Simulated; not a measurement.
# Cu2La2F4, r2SCAN +U: a self-consistent calculation at fixed positions

Program: an electronic-structure code (development build), plane waves with its own PAW datasets. The cell is a known structure type with other elements put in, at an estimated volume. It was generated, and needn't be a real material.

## Input

Lengths are in Å, energies in eV and positions fractional. Keys for the starting density, mixing and convergence are left out.

```yaml
crystal:
  lattice:
    - [1.99716726, 3.45919684, 0.0]
    - [-1.99716625, 1.15306865, 5.94456934]
    - [3.99433352, -2.30612819, 5.94456934]
  atoms:
    - { symbol: Cu, position: [0.0, 0.0, 0.0] }
    - { symbol: Cu, position: [0.5, 0.5, 0.5] }
    - { symbol: La, position: [0.0, 0.0, 0.5] }
    - { symbol: La, position: [0.5, 0.5, 0.0] }
    - { symbol: F, position: [0.0, 0.216, 0.108] }
    - { symbol: F, position: [0.5, 0.716, 0.608] }
    - { symbol: F, position: [0.0, 0.784, 0.892] }
    - { symbol: F, position: [0.5, 0.284, 0.392] }
kpoints:
  mp_grid: { grid: [5, 4, 3], shift: [0.0, 0.0, 0.5] }
magnetization:
  spin_polarized: true
  magnetic_field: 250.35
scf:
  occupations: { method: fermi_dirac }
hamiltonian:
  pseudopotentials: { kind: paw }
  xc: r2scan
  hubbard:
    projectors: all-electron-ortho-atomic
    sites: [{ species: Cu, l: d, u_eff: 4.52 }]
basis:
  ecutwfc: 500
```

## Result

- Free energy: -29034.0334 eV per cell, -3629.2542 eV per atom (its zero depends on the PAW datasets)
- Energy extrapolated to zero smearing: -29033.9327 eV per cell
- Valence electrons: 88
- k-points at the start of the run: 21
- Spin: collinear
- Total spin moment of the cell: about 1.0 μB

Electrons near each atom are the smooth valence density's integral over a sphere (radii in Å: Cu 1.40, La 1.40, F 0.96). The spheres may overlap, only waves up to 11 Å⁻¹ are summed, and the values aren't ionic charges. The spin moments are the program's own, from other spheres that don't overlap.

| Atom | Electrons | Spin moment, μB |
|---|---|---|
| Cu 1 | 18.49 | 0.01 |
| Cu 2 | 18.49 | 0.01 |
| La 3 | 8.12 | 0.16 |
| La 4 | 8.12 | 0.16 |
| F 5 | 6.78 | 0.02 |
| F 6 | 6.78 | 0.02 |
| F 7 | 6.78 | 0.02 |
| F 8 | 6.78 | 0.02 |

Long-wave Fourier components of the smooth valence density, as its integral over the cell times exp(-iG·r), in electrons:

| h k l | d, Å | Re | Im |
|---|---|---|---|
| 0 1 1 | 5.945 | 7.76 | 0.00 |
| 1 0 1 | 3.396 | 39.0 | 0.00 |
| 1 0 -1 | 3.396 | 39.0 | 0.00 |
| 0 1 -1 | 3.396 | 39.0 | 0.00 |
| 1 -1 0 | 3.225 | 43.7 | 0.00 |
| 1 1 0 | 3.225 | 43.7 | 0.00 |
| 0 0 2 | 3.225 | 43.7 | 0.00 |
| 0 2 2 | 2.972 | 24.4 | 0.00 |
| 1 1 2 | 2.733 | 15.8 | 0.00 |
| 1 -1 -2 | 2.733 | 15.8 | 0.00 |
| 0 2 0 | 2.733 | 15.8 | 0.00 |
| 1 -2 -1 | 2.483 | 2.02 | 0.00 |
| 1 2 1 | 2.483 | 2.02 | 0.00 |
| 0 1 3 | 2.483 | 2.02 | 0.00 |

This state isn't known to be the ground state.
